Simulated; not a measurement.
# CdCo3NCu2As2Mg2, a composed functional: a self-consistent calculation at fixed positions

Program: an electronic-structure code (development build), plane waves with its own PAW datasets. The cell is a stack of two films. It was generated, and needn't be a real material.

## Input

Lengths are in Å, energies in eV and positions fractional. Keys for the starting density, mixing and convergence are left out.

```yaml
crystal:
  lattice:
    - [5.956024, 0.00981, 0.002282]
    - [-0.006559, -3.98052, -0.000384]
    - [0.002957, 0.000744, 7.731626]
  atoms:
    - { symbol: Cd, position: [0.644031, 0.661863, 0.105448] }
    - { symbol: Co, position: [0.150045, 0.647011, 0.084977] }
    - { symbol: Co, position: [0.377532, 0.144386, 0.24384] }
    - { symbol: Co, position: [0.891742, 0.188312, 0.234194] }
    - { symbol: "N", position: [0.136288, 0.191658, 0.071838] }
    - { symbol: Cu, position: [0.771289, 0.411684, 0.803155] }
    - { symbol: Cu, position: [0.798453, 0.953753, 0.509355] }
    - { symbol: As, position: [0.455535, 0.424325, 0.491409] }
    - { symbol: As, position: [0.118914, 0.916548, 0.803291] }
    - { symbol: Mg, position: [0.021478, 0.393377, 0.512986] }
    - { symbol: Mg, position: [0.519201, 0.91788, 0.815691] }
kpoints:
  mp_grid: { grid: [3, 5, 3], shift: [0.0, 0.0, 0.0] }
magnetization:
  spin_polarized: false
scf:
  occupations: { method: tetrahedron }
  lower_state_search: "off"
hamiltonian:
  pseudopotentials: { kind: paw }
  xc: { exchange: b88, correlation: none }
basis:
  ecutwfc: 420
```

## Result

- Free energy: -50540.3762 eV per cell, -4594.5797 eV per atom (its zero depends on the PAW datasets)
- Valence electrons: 164
- k-points at the start of the run: 23
- Spin: not polarised

Electrons near each atom are the smooth valence density's integral over a sphere (radii in Å: Cd 1.40, Co 1.39, N 1.02, Cu 1.40, As 1.40, Mg 1.40). The spheres may overlap, only waves up to 11 Å⁻¹ are summed, and the values aren't ionic charges.

| Atom | Electrons |
|---|---|
| Cd 1 | 18.91 |
| Co 2 | 16.89 |
| Co 3 | 16.67 |
| Co 4 | 16.72 |
| N 5 | 4.85 |
| Cu 6 | 18.43 |
| Cu 7 | 18.52 |
| As 8 | 14.00 |
| As 9 | 14.03 |
| Mg 10 | 9.27 |
| Mg 11 | 9.17 |

Long-wave Fourier components of the smooth valence density, as its integral over the cell times exp(-iG·r), in electrons:

| h k l | d, Å | Re | Im |
|---|---|---|---|
| 0 0 1 | 7.732 | 7.98 | -14.0 |
| 1 0 0 | 5.956 | 6.61 | 18.3 |
| 1 0 1 | 4.720 | -8.50 | -6.06 |
| 1 0 -1 | 4.717 | 11.8 | -15.4 |
| 0 1 0 | 3.981 | 0.81 | -7.77 |
| 0 0 2 | 3.866 | -6.63 | -13.2 |
| 0 1 -1 | 3.539 | 3.57 | 22.0 |
| 0 1 1 | 3.539 | -21.5 | 18.9 |
| 1 -1 0 | 3.314 | 3.45 | 0.90 |
| 1 1 0 | 3.304 | 7.26 | -8.81 |
| 1 0 2 | 3.244 | -1.97 | -2.69 |
| 1 0 -2 | 3.241 | 4.50 | 4.07 |
| 1 -1 1 | 3.047 | 0.47 | -29.9 |
| 1 -1 -1 | 3.046 | -31.2 | -4.68 |

This state isn't known to be the ground state.
